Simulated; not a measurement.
# Si2Re, a composed functional: a self-consistent calculation at fixed positions

Program: an electronic-structure code (development build), plane waves with its own PAW datasets. The cell is strained, with displaced atoms. It was generated, and needn't be a real material.

## Input

Lengths are in Å, energies in eV and positions fractional. Keys for the starting density, mixing and convergence are left out.

```yaml
crystal:
  lattice:
    - [-0.017947, 3.084109, -0.008324]
    - [3.075586, -0.017855, 0.008919]
    - [1.517875, 1.543289, -3.803433]
  atoms:
    - { symbol: Si, position: [0.328127, 0.402881, 0.338696] }
    - { symbol: Si, position: [0.671545, 0.668492, 0.65642] }
    - { symbol: Re, position: [0.975391, 0.989588, 0.005951] }
kpoints:
  mp_grid: { grid: [4, 4, 3], shift: [0, 0, 0] }
magnetization:
  spin_polarized: false
scf:
  occupations: { method: fermi_dirac }
hamiltonian:
  pseudopotentials: { kind: paw }
  xc: { exchange: pbe, correlation: pbe, exx: { coeff: 0.12 } }
basis:
  ecutwfc: 420
```

## Result

The hybrid ran on the mesh above. Its free energy and density were then corrected to a 6×6×5 mesh, by adding the change that a PBE run showed between the two meshes.

- Free energy: -12139.5446 eV per cell, -4046.5149 eV per atom (its zero depends on the PAW datasets)
- Valence electrons: 23
- k-points at the start of the run: 26
- Spin: not polarised

Electrons near each atom are the smooth valence density's integral over a sphere (radii in Å: Si 1.40, Re 1.40). The spheres may overlap, only waves up to 11 Å⁻¹ are summed, and the values aren't ionic charges.

| Atom | Electrons |
|---|---|
| Si 1 | 4.36 |
| Si 2 | 4.27 |
| Re 3 | 14.30 |

Long-wave Fourier components of the smooth valence density, as the integral over the cell of the density times exp(-iG·r), in electrons:

| h k l | d, Å | Re | Im |
|---|---|---|---|
| 0 0 1 | 3.804 | 8.22 | -0.42 |
| 1 0 1 | 2.863 | 6.91 | 0.92 |
| 0 1 0 | 2.857 | 6.58 | 0.85 |
| 1 0 0 | 2.853 | 6.87 | 1.23 |
| 0 1 1 | 2.846 | 7.40 | 0.34 |
| 1 -1 0 | 2.190 | 5.74 | 0.57 |
| 1 1 1 | 2.165 | 5.48 | 0.87 |
| 1 0 2 | 1.964 | 4.28 | 0.34 |
| 0 1 -1 | 1.962 | 4.27 | 0.44 |
| 1 0 -1 | 1.954 | 4.14 | 0.81 |
| 0 1 2 | 1.951 | 4.20 | -0.04 |
| 1 -1 1 | 1.905 | 4.08 | 0.22 |
| 0 0 2 | 1.902 | 4.00 | -0.31 |
| 1 -1 -1 | 1.892 | 4.02 | 0.53 |

This state isn't known to be the ground state.
